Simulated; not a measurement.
# VF6Cs2Tl, revPBE: a self-consistent calculation at fixed positions

Program: an electronic-structure code (development build), plane waves with its own PAW datasets. The cell is a slab in vacuum. It was generated, and needn't be a real material.

## Input

Lengths are in Å, energies in eV and positions fractional. Keys for the starting density, mixing and convergence are left out.

```yaml
crystal:
  lattice:
    - [6.385838, 0.0, 0.0]
    - [3.225905, 5.404091, 0.0]
    - [0.0, 0.0, 15.909086]
  atoms:
    - { symbol: V, position: [0.216443, 0.190883, 0.199168] }
    - { symbol: F, position: [0.064386, 0.494109, 0.279791] }
    - { symbol: F, position: [0.497936, 0.051328, 0.272843] }
    - { symbol: F, position: [0.356989, 0.920652, 0.138292] }
    - { symbol: F, position: [0.934668, 0.338028, 0.135935] }
    - { symbol: F, position: [0.34487, 0.336585, 0.138553] }
    - { symbol: F, position: [0.07116, 0.045618, 0.272377] }
    - { symbol: Cs, position: [0.546406, 0.519175, 0.28085] }
    - { symbol: Cs, position: [0.887546, 0.851847, 0.123518] }
    - { symbol: Tl, position: [0.54011, 0.544582, 0.045285] }
kpoints:
  mp_grid: { grid: [4, 4, 1], shift: [0.0, 0.5, 0.0] }
magnetization:
  spin_polarized: false
scf:
  occupations: { method: fermi_dirac }
  lower_state_search: "off"
hamiltonian:
  pseudopotentials: { kind: paw }
  xc: revpbe
basis:
  ecutwfc: 420
```

## Result

- Free energy: -30592.2900 eV per cell, -3059.2290 eV per atom (its zero depends on the PAW datasets)
- Energy extrapolated to zero smearing: -30592.1037 eV per cell
- Valence electrons: 86
- k-points at the start of the run: 8
- Spin: not polarised

Electrons near each atom are the smooth valence density's integral over a sphere (radii in Å: V 1.40, F 0.96, Cs 1.40, Tl 1.40). The spheres may overlap, only waves up to 11 Å⁻¹ are summed, and the values aren't ionic charges.

| Atom | Electrons |
|---|---|
| V 1 | 13.68 |
| F 2 | 6.67 |
| F 3 | 6.69 |
| F 4 | 6.78 |
| F 5 | 6.75 |
| F 6 | 6.76 |
| F 7 | 6.69 |
| Cs 8 | 6.71 |
| Cs 9 | 6.71 |
| Tl 10 | 11.16 |

Long-wave Fourier components of the smooth valence density, as its integral over the cell times exp(-iG·r), in electrons:

| h k l | d, Å | Re | Im |
|---|---|---|---|
| 0 0 1 | 15.909 | 30.7 | -66.7 |
| 0 0 2 | 7.955 | -29.4 | -31.7 |
| 1 1 0 | 5.513 | -7.39 | -14.6 |
| 1 0 0 | 5.483 | -5.18 | -15.8 |
| 0 1 0 | 5.404 | -3.47 | -13.9 |
| 0 0 3 | 5.303 | -10.5 | 6.54 |
| 1 1 1 | 5.209 | -7.88 | 5.23 |
| 1 1 -1 | 5.209 | 13.0 | -18.9 |
| 1 0 1 | 5.184 | -22.9 | -3.55 |
| 1 0 -1 | 5.184 | 9.80 | -1.62 |
| 0 1 1 | 5.117 | -20.6 | -4.68 |
| 0 1 -1 | 5.117 | 9.02 | 0.99 |
| 1 1 2 | 4.531 | 10.0 | 8.29 |
| 1 1 -2 | 4.531 | 23.5 | -1.31 |

This state isn't known to be the ground state.
